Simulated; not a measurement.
# B6Dy, r2SCAN: a self-consistent calculation at fixed positions

Program: an electronic-structure code (development build), plane waves with its own PAW datasets. The cell is a known structure type with other elements put in, at an estimated volume. It was generated, and needn't be a real material.

## Input

Lengths are in Å, energies in eV and positions fractional. Keys for the starting density, mixing and convergence are left out.

```yaml
crystal:
  lattice:
    - [4.00947717, 0.0, 0.0]
    - [0.0, 4.00947717, 0.0]
    - [0.0, 0.0, 4.00947717]
  atoms:
    - { symbol: B, position: [0.197, 0.5, 0.5] }
    - { symbol: B, position: [0.5, 0.197, 0.5] }
    - { symbol: B, position: [0.803, 0.5, 0.5] }
    - { symbol: B, position: [0.5, 0.803, 0.5] }
    - { symbol: B, position: [0.5, 0.5, 0.197] }
    - { symbol: B, position: [0.5, 0.5, 0.803] }
    - { symbol: Dy, position: [0.0, 0.0, 0.0], spin: 5.0 }
kpoints:
  mp_grid: { grid: [5, 5, 5], shift: [0.5, 0.5, 0.5] }
magnetization:
  spin_polarized: true
scf:
  occupations: { method: gaussian, width: 0.0516 }
hamiltonian:
  pseudopotentials: { kind: paw }
  xc: r2scan
basis:
  ecutwfc: 500
```

## Result

- Free energy: -11561.0004 eV per cell, -1651.5715 eV per atom (its zero depends on the PAW datasets)
- Energy extrapolated to zero smearing: -11560.9967 eV per cell
- Valence electrons: 38
- k-points at the start of the run: 63 (the crystal's symmetry wasn't imposed)
- Spin: collinear
- Total spin moment of the cell: about 4.6 μB

Electrons near each atom are the smooth valence density's integral over a sphere (radii in Å: B 1.15, Dy 1.40). The spheres may overlap, only waves up to 11 Å⁻¹ are summed, and the values aren't ionic charges. The spin moments are the program's own, from other spheres that don't overlap.

| Atom | Electrons | Spin moment, μB |
|---|---|---|
| B 1 | 3.85 | 0.00 |
| B 2 | 3.85 | 0.00 |
| B 3 | 3.85 | 0.00 |
| B 4 | 3.85 | 0.00 |
| B 5 | 3.85 | 0.00 |
| B 6 | 3.85 | 0.00 |
| Dy 7 | 17.76 | 4.55 |

Long-wave Fourier components of the smooth valence density, as its integral over the cell times exp(-iG·r), in electrons:

| h k l | d, Å | Re | Im |
|---|---|---|---|
| 0 0 1 | 4.010 | 8.23 | 0.00 |
| 0 1 0 | 4.010 | 8.22 | 0.00 |
| 1 0 0 | 4.010 | 8.23 | 0.00 |
| 0 1 1 | 2.835 | 13.0 | 0.00 |
| 0 1 -1 | 2.835 | 13.0 | 0.00 |
| 1 0 1 | 2.835 | 13.0 | 0.00 |
| 1 0 -1 | 2.835 | 13.0 | 0.00 |
| 1 1 0 | 2.835 | 13.0 | 0.00 |
| 1 -1 0 | 2.835 | 13.0 | 0.00 |
| 1 1 1 | 2.315 | 12.0 | 0.00 |
| 1 1 -1 | 2.315 | 12.0 | 0.00 |
| 1 -1 1 | 2.315 | 12.0 | 0.00 |
| 1 -1 -1 | 2.315 | 12.0 | 0.00 |
| 0 0 2 | 2.005 | 10.1 | 0.00 |

This state isn't known to be the ground state. An open f shell has many self-consistent states, and a run often ends in a higher one.
